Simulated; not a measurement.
# Cd8Pb4, r2SCAN: a self-consistent calculation at fixed positions

Program: an electronic-structure code (development build), plane waves with its own PAW datasets. The cell is a known structure type with other elements put in, at an estimated volume. It was generated, and needn't be a real material.

## Input

Lengths are in Å, energies in eV and positions fractional. Keys for the starting density, mixing and convergence are left out.

```yaml
crystal:
  lattice:
    - [6.854642, 0.0, 0.0]
    - [0.0, 7.420729, 0.0]
    - [-1.041027, 0.0, 6.999084]
  atoms:
    - { symbol: Cd, position: [0.401, 0.109, 0.216] }
    - { symbol: Cd, position: [0.599, 0.609, 0.284] }
    - { symbol: Cd, position: [0.599, 0.891, 0.784] }
    - { symbol: Cd, position: [0.401, 0.391, 0.716] }
    - { symbol: Pb, position: [0.214, 0.447, 0.305] }
    - { symbol: Pb, position: [0.786, 0.947, 0.195] }
    - { symbol: Pb, position: [0.786, 0.553, 0.695] }
    - { symbol: Pb, position: [0.214, 0.053, 0.805] }
    - { symbol: Cd, position: [0.923, 0.27, 0.005] }
    - { symbol: Cd, position: [0.077, 0.77, 0.495] }
    - { symbol: Cd, position: [0.077, 0.73, 0.995] }
    - { symbol: Cd, position: [0.923, 0.23, 0.505] }
kpoints:
  mp_grid: { grid: [3, 3, 3], shift: [0.0, 0.0, 0.0] }
magnetization:
  spin_polarized: false
scf:
  occupations: { method: fermi_dirac }
  lower_state_search: "off"
hamiltonian:
  pseudopotentials: { kind: paw }
  xc: r2scan
basis:
  ecutwfc: 500
```

## Result

- Free energy: -113826.3082 eV per cell, -9485.5257 eV per atom (its zero depends on the PAW datasets)
- Energy extrapolated to zero smearing: -113826.2382 eV per cell
- Valence electrons: 216
- k-points at the start of the run: 10
- Spin: not polarised

Electrons near each atom are the smooth valence density's integral over a sphere (radii in Å: Cd 1.40, Pb 1.40). The spheres may overlap, only waves up to 11 Å⁻¹ are summed, and the values aren't ionic charges.

| Atom | Electrons |
|---|---|
| Cd 1 | 18.65 |
| Cd 2 | 18.65 |
| Cd 3 | 18.65 |
| Cd 4 | 18.65 |
| Pb 5 | 12.12 |
| Pb 6 | 12.12 |
| Pb 7 | 12.12 |
| Pb 8 | 12.12 |
| Cd 9 | 18.66 |
| Cd 10 | 18.66 |
| Cd 11 | 18.66 |
| Cd 12 | 18.66 |

Long-wave Fourier components of the smooth valence density, as its integral over the cell times exp(-iG·r), in electrons:

| h k l | d, Å | Re | Im |
|---|---|---|---|
| 1 0 0 | 6.780 | 16.2 | 0.00 |
| 0 1 1 | 5.092 | 16.8 | 0.00 |
| 0 1 -1 | 5.092 | 16.8 | 0.00 |
| 1 1 0 | 5.005 | -7.56 | 0.00 |
| 1 -1 0 | 5.005 | 7.56 | 0.00 |
| 1 1 -1 | 4.298 | -19.1 | 0.00 |
| 1 -1 -1 | 4.298 | -19.1 | 0.00 |
| 1 1 1 | 3.877 | -7.34 | 0.00 |
| 1 -1 1 | 3.877 | -7.34 | 0.00 |
| 0 2 0 | 3.710 | -18.2 | 0.00 |
| 0 0 2 | 3.499 | -21.5 | 0.00 |
| 2 0 0 | 3.390 | 21.3 | 0.00 |
| 1 0 -2 | 3.315 | 78.9 | 0.00 |
| 0 2 1 | 3.278 | -35.0 | 0.00 |

This state isn't known to be the ground state.
